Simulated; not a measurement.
# O, PBE: a self-consistent calculation at fixed positions

Program: an electronic-structure code (development build), plane waves with its own PAW datasets. The system is an isolated atom, molecule or cluster in a periodic box.

## Input

Lengths are in Å, energies in eV and positions fractional. Keys for the starting density, mixing and convergence are left out.

```yaml
crystal:
  lattice:
    - [6.340445, 0.0, 0.0]
    - [0.0, 7.989452, 0.0]
    - [0.0, 0.0, 9.047703]
  atoms:
    - { symbol: O, position: [0.666099, 0.26429, 0.205589] }
kpoints:
  mp_grid: { grid: [1, 1, 1], shift: [0.0, 0.0, 0.0] }
magnetization:
  spin_polarized: false
scf:
  occupations: { method: fermi_dirac }
  lower_state_search: "off"
hamiltonian:
  pseudopotentials: { kind: paw }
  xc: pbe
basis:
  ecutwfc: 420
```

## Result

- Free energy: -560.3368 eV per cell, -560.3368 eV per atom (its zero depends on the PAW datasets)
- Energy extrapolated to zero smearing: -560.1458 eV per cell
- Valence electrons: 6
- k-points at the start of the run: 1
- Spin: not polarised

Electrons near each atom are the smooth valence density's integral over a sphere (radii in Å: O 0.95). The spheres may overlap, only waves up to 11 Å⁻¹ are summed, and the values aren't ionic charges.

| Atom | Electrons |
|---|---|
| O 1 | 5.00 |

Long-wave Fourier components of the smooth valence density, as its integral over the cell times exp(-iG·r), in electrons:

| h k l | d, Å | Re | Im |
|---|---|---|---|
| 0 0 1 | 9.048 | 1.58 | -5.52 |
| 0 1 0 | 7.989 | -0.51 | -5.65 |
| 1 0 0 | 6.340 | -2.77 | 4.75 |
| 0 1 1 | 5.989 | -5.34 | -1.02 |
| 0 1 -1 | 5.989 | 5.08 | -1.96 |
| 1 0 1 | 5.192 | 3.65 | 3.81 |
| 1 0 -1 | 5.192 | -5.11 | -1.30 |
| 1 1 0 | 4.966 | 4.72 | 2.21 |
| 1 -1 0 | 4.966 | -4.25 | -3.02 |
| 0 0 2 | 4.524 | -4.30 | -2.69 |
| 1 1 1 | 4.354 | 3.29 | -3.78 |
| 1 1 -1 | 4.354 | -0.79 | 4.95 |
| 1 -1 1 | 4.354 | -3.91 | 3.13 |
| 1 -1 -1 | 4.354 | 1.66 | -4.73 |

This state isn't known to be the ground state.
